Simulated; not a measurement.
# LuSi2Ru2, PBE: a self-consistent calculation at fixed positions

Program: an electronic-structure code (development build), plane waves with its own PAW datasets. The cell matches entry 1538190 of the Crystallography Open Database, at 1.010 times its volume per atom.

## Input

Lengths are in Å, energies in eV and positions fractional. Keys for the starting density, mixing and convergence are left out.

```yaml
crystal:
  lattice:
    - [0.0, 4.149892, 0.0]
    - [4.149892, 0.0, 0.0]
    - [2.074946, 2.074946, -4.724608]
  atoms:
    - { symbol: Lu, position: [0.0, 0.0, 0.0] }
    - { symbol: Si, position: [0.378, 0.378, 0.244] }
    - { symbol: Si, position: [0.622, 0.622, 0.756] }
    - { symbol: Ru, position: [0.75, 0.25, 0.5] }
    - { symbol: Ru, position: [0.25, 0.75, 0.5] }
kpoints:
  mp_grid: { grid: [5, 5, 4], shift: [0.0, 0.0, 0.5] }
magnetization:
  spin_polarized: false
scf:
  occupations: { method: fermi_dirac }
  lower_state_search: "off"
hamiltonian:
  pseudopotentials: { kind: paw }
  xc: pbe
basis:
  ecutwfc: 420
```

## Result

- Free energy: -27765.6297 eV per cell, -5553.1259 eV per atom (its zero depends on the PAW datasets)
- Energy extrapolated to zero smearing: -27765.5881 eV per cell
- Valence electrons: 65
- k-points at the start of the run: 30
- Spin: not polarised

Electrons near each atom are the smooth valence density's integral over a sphere (radii in Å: Lu 1.40, Si 1.40, Ru 1.40). The spheres may overlap, only waves up to 11 Å⁻¹ are summed, and the values aren't ionic charges.

| Atom | Electrons |
|---|---|
| Lu 1 | 22.81 |
| Si 2 | 4.03 |
| Si 3 | 4.03 |
| Ru 4 | 15.44 |
| Ru 5 | 15.44 |

Long-wave Fourier components of the smooth valence density, as its integral over the cell times exp(-iG·r), in electrons:

| h k l | d, Å | Re | Im |
|---|---|---|---|
| 0 0 1 | 4.725 | -4.81 | 0.00 |
| 0 1 0 | 3.800 | 16.7 | 0.00 |
| 0 1 1 | 3.800 | 16.7 | 0.00 |
| 1 0 0 | 3.800 | 16.7 | 0.00 |
| 1 0 1 | 3.800 | 16.7 | 0.00 |
| 1 1 1 | 2.934 | 0.02 | 0.00 |
| 0 1 2 | 2.509 | 16.0 | 0.00 |
| 0 1 -1 | 2.509 | 16.0 | 0.00 |
| 1 0 2 | 2.509 | 16.0 | 0.00 |
| 1 0 -1 | 2.509 | 16.0 | 0.00 |
| 1 1 0 | 2.493 | 31.0 | 0.00 |
| 1 1 2 | 2.493 | 31.0 | 0.00 |
| 1 -1 1 | 2.493 | 31.0 | 0.00 |
| 1 -1 -1 | 2.493 | 31.0 | 0.00 |

This state isn't known to be the ground state.
